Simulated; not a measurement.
# Sn4As4Na4, PBEsol: a self-consistent calculation at fixed positions

Program: an electronic-structure code (development build), plane waves with its own PAW datasets. The cell is a slab in vacuum. It was generated, and needn't be a real material.

## Input

Lengths are in Å, energies in eV and positions fractional. Keys for the starting density, mixing and convergence are left out.

```yaml
crystal:
  lattice:
    - [4.034322, 0.0, 0.0]
    - [0.014109, 11.864019, 0.0]
    - [0.0, 0.0, 22.77549742]
  atoms:
    - { symbol: Sn, position: [0.027859, 0.362037, 0.3784486] }
    - { symbol: Sn, position: [0.601528, 0.355682, 0.52076865] }
    - { symbol: Sn, position: [0.113203, 0.836106, 0.37333568] }
    - { symbol: Sn, position: [0.571346, 0.843159, 0.53073261] }
    - { symbol: As, position: [0.528957, 0.465128, 0.43398269] }
    - { symbol: As, position: [0.987825, 0.479509, 0.57213758] }
    - { symbol: As, position: [0.090841, 0.965906, 0.47511469] }
    - { symbol: As, position: [0.574993, 0.977171, 0.62549556] }
    - { symbol: Na, position: [0.058445, 0.64244, 0.47837851] }
    - { symbol: Na, position: [0.586677, 0.651794, 0.62666432] }
    - { symbol: Na, position: [0.572073, 0.13499, 0.42277167] }
    - { symbol: Na, position: [0.02444, 0.154067, 0.57718815] }
kpoints:
  mp_grid: { grid: [5, 2, 1], shift: [0.0, 0.5, 0.0] }
magnetization:
  spin_polarized: false
scf:
  occupations: { method: fermi_dirac }
hamiltonian:
  pseudopotentials: { kind: paw }
  xc: pbesol
basis:
  ecutwfc: 420
efield:
  axis: 3
  dipole_correction: true
```

## Result

- Free energy: -48952.0728 eV per cell, -4079.3394 eV per atom (its zero depends on the PAW datasets)
- Energy extrapolated to zero smearing: -48951.9132 eV per cell
- Valence electrons: 152
- k-points at the start of the run: 5
- Spin: not polarised

Electrons near each atom are the smooth valence density's integral over a sphere (radii in Å: Sn 1.40, As 1.40, Na 1.40). The spheres may overlap, only waves up to 11 Å⁻¹ are summed, and the values aren't ionic charges.

| Atom | Electrons |
|---|---|
| Sn 1 | 12.17 |
| Sn 2 | 12.41 |
| Sn 3 | 12.02 |
| Sn 4 | 12.21 |
| As 5 | 14.19 |
| As 6 | 14.01 |
| As 7 | 13.94 |
| As 8 | 13.73 |
| Na 9 | 8.27 |
| Na 10 | 8.17 |
| Na 11 | 8.18 |
| Na 12 | 8.20 |

Long-wave Fourier components of the smooth valence density, as the integral over the cell of the density times exp(-iG·r), in electrons:

| h k l | d, Å | Re | Im |
|---|---|---|---|
| 0 0 1 | 22.776 | -130 | -1.07 |
| 0 1 0 | 11.864 | -2.37 | 2.17 |
| 0 0 2 | 11.388 | 76.2 | 1.01 |
| 0 1 1 | 10.522 | -1.22 | 5.00 |
| 0 1 -1 | 10.522 | 8.37 | -6.34 |
| 0 1 2 | 8.216 | 0.94 | -9.21 |
| 0 1 -2 | 8.216 | -12.3 | 5.05 |
| 0 0 3 | 7.592 | -18.3 | 0.06 |
| 0 1 3 | 6.395 | 1.33 | 5.54 |
| 0 1 -3 | 6.395 | 9.97 | -0.79 |
| 0 2 0 | 5.932 | 27.0 | 32.3 |
| 0 2 1 | 5.740 | -9.36 | -17.6 |
| 0 2 -1 | 5.740 | -38.8 | -36.9 |
| 0 0 4 | 5.694 | -18.5 | -0.93 |

This state isn't known to be the ground state.
